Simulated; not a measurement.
# Ba, a composed functional: a self-consistent calculation at fixed positions

Program: an electronic-structure code (development build), plane waves with its own PAW datasets. The cell matches entry 1521321 of the Crystallography Open Database, at 0.974 times its volume per atom.

## Input

Lengths are in Å, energies in eV and positions fractional. Keys for the starting density, mixing and convergence are left out.

```yaml
crystal:
  lattice:
    - [-5.65094833, 0.0, 0.0]
    - [0.0, -3.61858972, 1.93817614]
    - [0.0, 3.61858972, 1.93817614]
  atoms:
    - { symbol: Ba, position: [0.0, 0.0, 0.0] }
kpoints:
  mp_grid: { grid: [3, 5, 5], shift: [0.0, 0.0, 0.0] }
magnetization:
  spin_polarized: false
scf:
  occupations: { method: fermi_dirac }
  lower_state_search: "off"
hamiltonian:
  pseudopotentials: { kind: paw }
  xc: { exchange: rpbe, correlation: lda }
basis:
  ecutwfc: 420
```

## Result

- Free energy: -6022.8225 eV per cell, -6022.8225 eV per atom (its zero depends on the PAW datasets)
- Energy extrapolated to zero smearing: -6022.7722 eV per cell
- Valence electrons: 10
- k-points at the start of the run: 18
- Spin: not polarised

Electrons near each atom are the smooth valence density's integral over a sphere (radii in Å: Ba 1.40). The spheres may overlap, only waves up to 11 Å⁻¹ are summed, and the values aren't ionic charges.

| Atom | Electrons |
|---|---|
| Ba 1 | 7.39 |

Long-wave Fourier components of the smooth valence density, as its integral over the cell times exp(-iG·r), in electrons:

| h k l | d, Å | Re | Im |
|---|---|---|---|
| 1 0 0 | 5.651 | 7.00 | 0.00 |
| 0 1 -1 | 3.619 | 4.40 | 0.00 |
| 0 1 0 | 3.417 | 4.11 | 0.00 |
| 0 0 1 | 3.417 | 4.11 | 0.00 |
| 1 1 -1 | 3.047 | 3.52 | 0.00 |
| 1 -1 1 | 3.047 | 3.52 | 0.00 |
| 1 0 1 | 2.924 | 3.27 | 0.00 |
| 1 0 -1 | 2.924 | 3.27 | 0.00 |
| 1 1 0 | 2.924 | 3.27 | 0.00 |
| 1 -1 0 | 2.924 | 3.27 | 0.00 |
| 2 0 0 | 2.825 | 3.22 | 0.00 |
| 2 1 -1 | 2.227 | 1.60 | 0.00 |
| 2 -1 1 | 2.227 | 1.60 | 0.00 |
| 2 0 1 | 2.178 | 1.46 | 0.00 |

This state isn't known to be the ground state.
